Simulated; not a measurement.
# IrO3Sr, PBE +U: a self-consistent calculation at fixed positions

Program: an electronic-structure code (development build), plane waves with its own PAW datasets. The cell is a known structure type with other elements put in, at an estimated volume. It was generated, and needn't be a real material.

## Input

Lengths are in Å, energies in eV and positions fractional. Keys for the starting density, mixing and convergence are left out.

```yaml
crystal:
  lattice:
    - [3.92413562, 0.0, 0.0]
    - [0.0, 3.92413562, 0.0]
    - [0.0, 0.0, 3.92413562]
  atoms:
    - { symbol: Ir, position: [0.0, 0.0, 0.0], spin: 5.0 }
    - { symbol: O, position: [0.5, 0.0, 0.0] }
    - { symbol: O, position: [0.0, 0.5, 0.0] }
    - { symbol: O, position: [0.0, 0.0, 0.5] }
    - { symbol: Sr, position: [0.5, 0.5, 0.5] }
kpoints:
  mp_grid: { grid: [5, 5, 5], shift: [0.5, 0.5, 0.5] }
magnetization:
  spin_polarized: true
scf:
  occupations: { method: gaussian, width: 0.0132 }
hamiltonian:
  pseudopotentials: { kind: paw }
  xc: pbe
  hubbard:
    projectors: all-electron-ortho-atomic
    sites: [{ species: Ir, l: d, u_eff: 1.34 }]
basis:
  ecutwfc: 420
```

## Result

- Free energy: -17180.7227 eV per cell, -3436.1445 eV per atom (its zero depends on the PAW datasets)
- Energy extrapolated to zero smearing: -17180.7226 eV per cell
- Valence electrons: 45
- k-points at the start of the run: 63 (the crystal's symmetry wasn't imposed)
- Spin: collinear
- Total spin moment of the cell: about 0.2 μB

Electrons near each atom are the smooth valence density's integral over a sphere (radii in Å: Ir 1.40, O 0.95, Sr 1.40). The spheres may overlap, only waves up to 11 Å⁻¹ are summed, and the values aren't ionic charges. The spin moments are the program's own, from other spheres that don't overlap.

| Atom | Electrons | Spin moment, μB |
|---|---|---|
| Ir 1 | 16.74 | 0.08 |
| O 2 | 5.78 | 0.02 |
| O 3 | 5.78 | 0.02 |
| O 4 | 5.78 | 0.02 |
| Sr 5 | 8.05 | 0.00 |

Eigenvalues of the Hubbard occupation matrices (spin up; spin down):

- Ir 1 5d: 0.41 0.41 0.92 0.92 0.92; 0.41 0.41 0.89 0.89 0.89

Long-wave Fourier components of the smooth valence density, as the integral over the cell of the density times exp(-iG·r), in electrons:

| h k l | d, Å | Re | Im |
|---|---|---|---|
| 0 0 1 | 3.924 | 11.0 | 0.00 |
| 0 1 0 | 3.924 | 11.0 | 0.00 |
| 1 0 0 | 3.924 | 11.0 | 0.00 |
| 0 1 1 | 2.775 | 8.94 | 0.00 |
| 0 1 -1 | 2.775 | 8.94 | 0.00 |
| 1 0 1 | 2.775 | 8.94 | 0.00 |
| 1 0 -1 | 2.775 | 8.94 | 0.00 |
| 1 1 0 | 2.775 | 8.94 | 0.00 |
| 1 -1 0 | 2.775 | 8.94 | 0.00 |
| 1 1 1 | 2.266 | -6.60 | 0.00 |
| 1 1 -1 | 2.266 | -6.60 | 0.00 |
| 1 -1 1 | 2.266 | -6.60 | 0.00 |
| 1 -1 -1 | 2.266 | -6.60 | 0.00 |
| 0 0 2 | 1.962 | 16.4 | 0.00 |

This state isn't known to be the ground state.
